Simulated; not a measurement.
# B8Ir6Sc2, r2SCAN: a self-consistent calculation at fixed positions

Program: an electronic-structure code (development build), plane waves with its own PAW datasets. The cell is a known structure type with other elements put in, at an estimated volume. It was generated, and needn't be a real material.

## Input

Lengths are in Å, energies in eV and positions fractional. Keys for the starting density, mixing and convergence are left out.

```yaml
crystal:
  lattice:
    - [2.978888, 0.0, 0.0]
    - [1.489444, -5.955656, 0.0]
    - [0.0, 0.0, -9.914145]
  atoms:
    - { symbol: B, position: [0.646, 0.708, 0.75] }
    - { symbol: B, position: [0.354, 0.292, 0.25] }
    - { symbol: Ir, position: [0.2014, 0.5972, 0.3918] }
    - { symbol: Ir, position: [0.7986, 0.4028, 0.8918] }
    - { symbol: Ir, position: [0.7986, 0.4028, 0.6082] }
    - { symbol: Ir, position: [0.2014, 0.5972, 0.1082] }
    - { symbol: B, position: [0.368, 0.264, 0.75] }
    - { symbol: B, position: [0.632, 0.736, 0.25] }
    - { symbol: Sc, position: [0.5, 0.0, 0.0] }
    - { symbol: Sc, position: [0.5, 0.0, 0.5] }
    - { symbol: B, position: [0.153, 0.694, 0.892] }
    - { symbol: B, position: [0.847, 0.306, 0.392] }
    - { symbol: B, position: [0.847, 0.306, 0.108] }
    - { symbol: B, position: [0.153, 0.694, 0.608] }
    - { symbol: Ir, position: [0.0106, 0.9788, 0.75] }
    - { symbol: Ir, position: [0.9894, 0.0212, 0.25] }
kpoints:
  mp_grid: { grid: [6, 3, 2], shift: [0.0, 0.5, 0.0] }
magnetization:
  spin_polarized: false
scf:
  occupations: { method: fermi_dirac }
  lower_state_search: "off"
hamiltonian:
  pseudopotentials: { kind: paw }
  xc: r2scan
basis:
  ecutwfc: 500
```

## Result

- Free energy: -77232.6796 eV per cell, -4827.0425 eV per atom (its zero depends on the PAW datasets)
- Energy extrapolated to zero smearing: -77232.5515 eV per cell
- Valence electrons: 148
- k-points at the start of the run: 20
- Spin: not polarised

Electrons near each atom are the smooth valence density's integral over a sphere (radii in Å: B 1.15, Ir 1.40, Sc 1.40). The spheres may overlap, only waves up to 11 Å⁻¹ are summed, and the values aren't ionic charges.

| Atom | Electrons |
|---|---|
| B 1 | 3.10 |
| B 2 | 3.10 |
| Ir 3 | 16.38 |
| Ir 4 | 16.38 |
| Ir 5 | 16.38 |
| Ir 6 | 16.38 |
| B 7 | 3.15 |
| B 8 | 3.15 |
| Sc 9 | 9.70 |
| Sc 10 | 9.70 |
| B 11 | 3.02 |
| B 12 | 3.02 |
| B 13 | 3.02 |
| B 14 | 3.02 |
| Ir 15 | 16.51 |
| Ir 16 | 16.51 |

Long-wave Fourier components of the smooth valence density, as its integral over the cell times exp(-iG·r), in electrons:

| h k l | d, Å | Re | Im |
|---|---|---|---|
| 0 1 0 | 5.956 | -5.47 | 0.00 |
| 0 1 1 | 5.105 | 11.3 | 0.00 |
| 0 1 -1 | 5.105 | -11.3 | 0.00 |
| 0 0 2 | 4.957 | -5.65 | 0.00 |
| 0 1 2 | 3.810 | -16.3 | 0.00 |
| 0 1 -2 | 3.810 | -16.3 | 0.00 |
| 0 2 0 | 2.978 | 36.2 | 0.00 |
| 1 0 0 | 2.890 | 18.3 | 0.00 |
| 1 1 0 | 2.890 | 18.3 | 0.00 |
| 0 1 3 | 2.890 | 17.9 | 0.00 |
| 0 1 -3 | 2.890 | -17.9 | 0.00 |
| 0 2 1 | 2.852 | -24.7 | 0.00 |
| 0 2 -1 | 2.852 | 24.7 | 0.00 |
| 1 0 1 | 2.774 | -18.4 | 0.00 |

This state isn't known to be the ground state.
